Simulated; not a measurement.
# Ru4Er4Ge4, r2SCAN: a self-consistent calculation at fixed positions

Program: an electronic-structure code (development build), plane waves with its own PAW datasets. The cell matches entry 1532096 of the Crystallography Open Database, at 1.042 times its volume per atom.

## Input

Lengths are in Å, energies in eV and positions fractional. Keys for the starting density, mixing and convergence are left out.

```yaml
crystal:
  lattice:
    - [7.043285, 0.0, 0.0]
    - [0.0, 4.390474, 0.0]
    - [0.0, 0.0, 7.36592]
  atoms:
    - { symbol: Ru, position: [0.34547, 0.25, 0.43771] }
    - { symbol: Ru, position: [0.15453, 0.75, 0.93771] }
    - { symbol: Ru, position: [0.84547, 0.25, 0.06229] }
    - { symbol: Ru, position: [0.65453, 0.75, 0.56229] }
    - { symbol: Er, position: [0.00745, 0.25, 0.6919] }
    - { symbol: Er, position: [0.49255, 0.75, 0.1919] }
    - { symbol: Er, position: [0.50745, 0.25, 0.8081] }
    - { symbol: Er, position: [0.99255, 0.75, 0.3081] }
    - { symbol: Ge, position: [0.20722, 0.25, 0.10653] }
    - { symbol: Ge, position: [0.29278, 0.75, 0.60653] }
    - { symbol: Ge, position: [0.70722, 0.25, 0.39347] }
    - { symbol: Ge, position: [0.79278, 0.75, 0.89347] }
kpoints:
  mp_grid: { grid: [3, 4, 3], shift: [0.5, 0.0, 0.0] }
magnetization:
  spin_polarized: false
scf:
  occupations: { method: gaussian, width: 0.0238 }
  lower_state_search: standard
hamiltonian:
  pseudopotentials: { kind: paw }
  xc: r2scan
basis:
  ecutwfc: 500
```

## Result

- Free energy: -89167.9721 eV per cell, -7430.6643 eV per atom (its zero depends on the PAW datasets)
- Energy extrapolated to zero smearing: -89167.9552 eV per cell
- Valence electrons: 208
- k-points at the start of the run: 12
- Spin: not polarised

Electrons near each atom are the smooth valence density's integral over a sphere (radii in Å: Ru 1.40, Er 1.40, Ge 1.40). The spheres may overlap, only waves up to 11 Å⁻¹ are summed, and the values aren't ionic charges.

| Atom | Electrons |
|---|---|
| Ru 1 | 15.24 |
| Ru 2 | 15.24 |
| Ru 3 | 15.24 |
| Ru 4 | 15.24 |
| Er 5 | 20.05 |
| Er 6 | 20.05 |
| Er 7 | 20.05 |
| Er 8 | 20.05 |
| Ge 9 | 13.24 |
| Ge 10 | 13.24 |
| Ge 11 | 13.24 |
| Ge 12 | 13.24 |

Long-wave Fourier components of the smooth valence density, as its integral over the cell times exp(-iG·r), in electrons:

| h k l | d, Å | Re | Im |
|---|---|---|---|
| 1 0 1 | 5.091 | 11.5 | 0.00 |
| 1 0 -1 | 5.091 | 11.5 | 0.00 |
| 0 1 1 | 3.771 | 17.0 | 0.00 |
| 0 1 -1 | 3.771 | -17.0 | 0.00 |
| 0 0 2 | 3.683 | -6.50 | 0.00 |
| 2 0 0 | 3.522 | 11.1 | 0.00 |
| 1 1 1 | 3.325 | 2.40 | 0.00 |
| 1 1 -1 | 3.325 | 2.40 | 0.00 |
| 1 -1 1 | 3.325 | -2.40 | 0.00 |
| 1 -1 -1 | 3.325 | -2.40 | 0.00 |
| 1 0 2 | 3.264 | -15.7 | 0.00 |
| 1 0 -2 | 3.264 | 15.7 | 0.00 |
| 2 0 1 | 3.177 | 6.95 | 0.00 |
| 2 0 -1 | 3.177 | -6.95 | 0.00 |

This state isn't known to be the ground state.
